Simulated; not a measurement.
# Pt3La, a composed functional: a self-consistent calculation at fixed positions

Program: an electronic-structure code (development build), plane waves with its own PAW datasets. The cell is a known structure type with other elements put in, at an estimated volume, with no exact symmetry. It was generated, and needn't be a real material.

## Input

Lengths are in Å, energies in eV and positions fractional. Keys for the starting density, mixing and convergence are left out.

```yaml
crystal:
  lattice:
    - [4.12852624, -0.10032755, -0.00663501]
    - [-0.10032755, 4.54788685, -0.0843866]
    - [-0.00663501, -0.0843866, 4.11977878]
  atoms:
    - { symbol: Pt, position: [0.993929, 0.507493, 0.499653] }
    - { symbol: Pt, position: [0.486423, 0.004737, 0.503975] }
    - { symbol: Pt, position: [0.492768, 0.527061, 0.03485] }
    - { symbol: La, position: [0.993269, 0.990482, 0.989467] }
kpoints:
  mp_grid: { grid: [4, 4, 5], shift: [0.5, 0.0, 0.5] }
magnetization:
  spin_polarized: false
scf:
  occupations: { method: fermi_dirac, width: 0.0728 }
  lower_state_search: "off"
hamiltonian:
  pseudopotentials: { kind: paw }
  xc: { exchange: rpw86, correlation: lda }
basis:
  ecutwfc: 420
```

## Result

- Free energy: -44452.5432 eV per cell, -11113.1358 eV per atom (its zero depends on the PAW datasets)
- Energy extrapolated to zero smearing: -44452.5243 eV per cell
- Valence electrons: 65
- k-points at the start of the run: 40
- Spin: not polarised

Electrons near each atom are the smooth valence density's integral over a sphere (radii in Å: Pt 1.40, La 1.40). The spheres may overlap, only waves up to 11 Å⁻¹ are summed, and the values aren't ionic charges.

| Atom | Electrons |
|---|---|
| Pt 1 | 16.98 |
| Pt 2 | 17.04 |
| Pt 3 | 16.99 |
| La 4 | 8.46 |

Long-wave Fourier components of the smooth valence density, as its integral over the cell times exp(-iG·r), in electrons:

| h k l | d, Å | Re | Im |
|---|---|---|---|
| 0 1 0 | 4.541 | -7.31 | 3.09 |
| 1 0 0 | 4.125 | -7.41 | -1.00 |
| 0 0 1 | 4.117 | -7.80 | -2.23 |
| 1 -1 0 | 3.127 | -7.12 | 0.07 |
| 0 1 -1 | 3.112 | -6.97 | -1.06 |
| 0 1 1 | 2.993 | -6.09 | 4.76 |
| 1 1 0 | 2.985 | -6.97 | -1.45 |
| 1 0 -1 | 2.921 | -6.46 | -2.08 |
| 1 0 1 | 2.908 | -6.64 | 2.46 |
| 1 -1 1 | 2.519 | 29.9 | 1.72 |
| 1 -1 -1 | 2.462 | 28.1 | 5.44 |
| 1 1 -1 | 2.451 | 28.8 | 1.51 |
| 1 1 1 | 2.384 | 27.2 | -2.23 |
| 0 2 0 | 2.271 | 25.2 | -3.57 |

This state isn't known to be the ground state.
